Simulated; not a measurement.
# I2, PBE: a self-consistent calculation at fixed positions

Program: an electronic-structure code (development build), plane waves with its own PAW datasets. The system is an isolated atom, molecule or cluster in a periodic box.

## Input

Lengths are in Å, energies in eV and positions fractional. Keys for the starting density, mixing and convergence are left out.

```yaml
crystal:
  lattice:
    - [12.351971, 0.0, 0.0]
    - [0.0, 10.626063, 0.0]
    - [0.0, 0.0, 12.178657]
  atoms:
    - { symbol: I, position: [0.577984, 0.660008, 0.047686] }
    - { symbol: I, position: [0.360411, 0.700812, 0.223541] }
kpoints:
  mp_grid: { grid: [1, 1, 1], shift: [0.0, 0.0, 0.0] }
magnetization:
  spin_polarized: false
scf:
  occupations: { method: fermi_dirac }
  lower_state_search: "off"
hamiltonian:
  pseudopotentials: { kind: paw }
  xc: pbe
basis:
  ecutwfc: 420
```

## Result

- Free energy: -15024.2646 eV per cell, -7512.1323 eV per atom (its zero depends on the PAW datasets)
- Energy extrapolated to zero smearing: -15024.1626 eV per cell
- Valence electrons: 34
- k-points at the start of the run: 1
- Spin: not polarised

Electrons near each atom are the smooth valence density's integral over a sphere (radii in Å: I 1.40). The spheres may overlap, only waves up to 11 Å⁻¹ are summed, and the values aren't ionic charges.

| Atom | Electrons |
|---|---|
| I 1 | 14.87 |
| I 2 | 14.87 |

Long-wave Fourier components of the smooth valence density, as its integral over the cell times exp(-iG·r), in electrons:

| h k l | d, Å | Re | Im |
|---|---|---|---|
| 1 0 0 | 12.352 | -25.0 | -4.89 |
| 0 0 1 | 12.179 | 18.3 | -21.0 |
| 0 1 0 | 10.626 | -13.5 | 29.0 |
| 1 0 1 | 8.672 | -24.7 | 19.1 |
| 1 0 -1 | 8.672 | -5.26 | -9.07 |
| 1 1 0 | 8.055 | 15.6 | -21.4 |
| 1 -1 0 | 8.055 | 5.19 | 20.9 |
| 0 1 1 | 8.007 | 9.76 | 22.2 |
| 0 1 -1 | 8.007 | -27.2 | 7.87 |
| 1 1 1 | 6.719 | -6.57 | -29.2 |
| 1 1 -1 | 6.719 | 13.5 | -1.19 |
| 1 -1 1 | 6.719 | 25.7 | 13.2 |
| 1 -1 -1 | 6.719 | -3.59 | 5.15 |
| 2 0 0 | 6.176 | 5.61 | 2.28 |

This state isn't known to be the ground state.
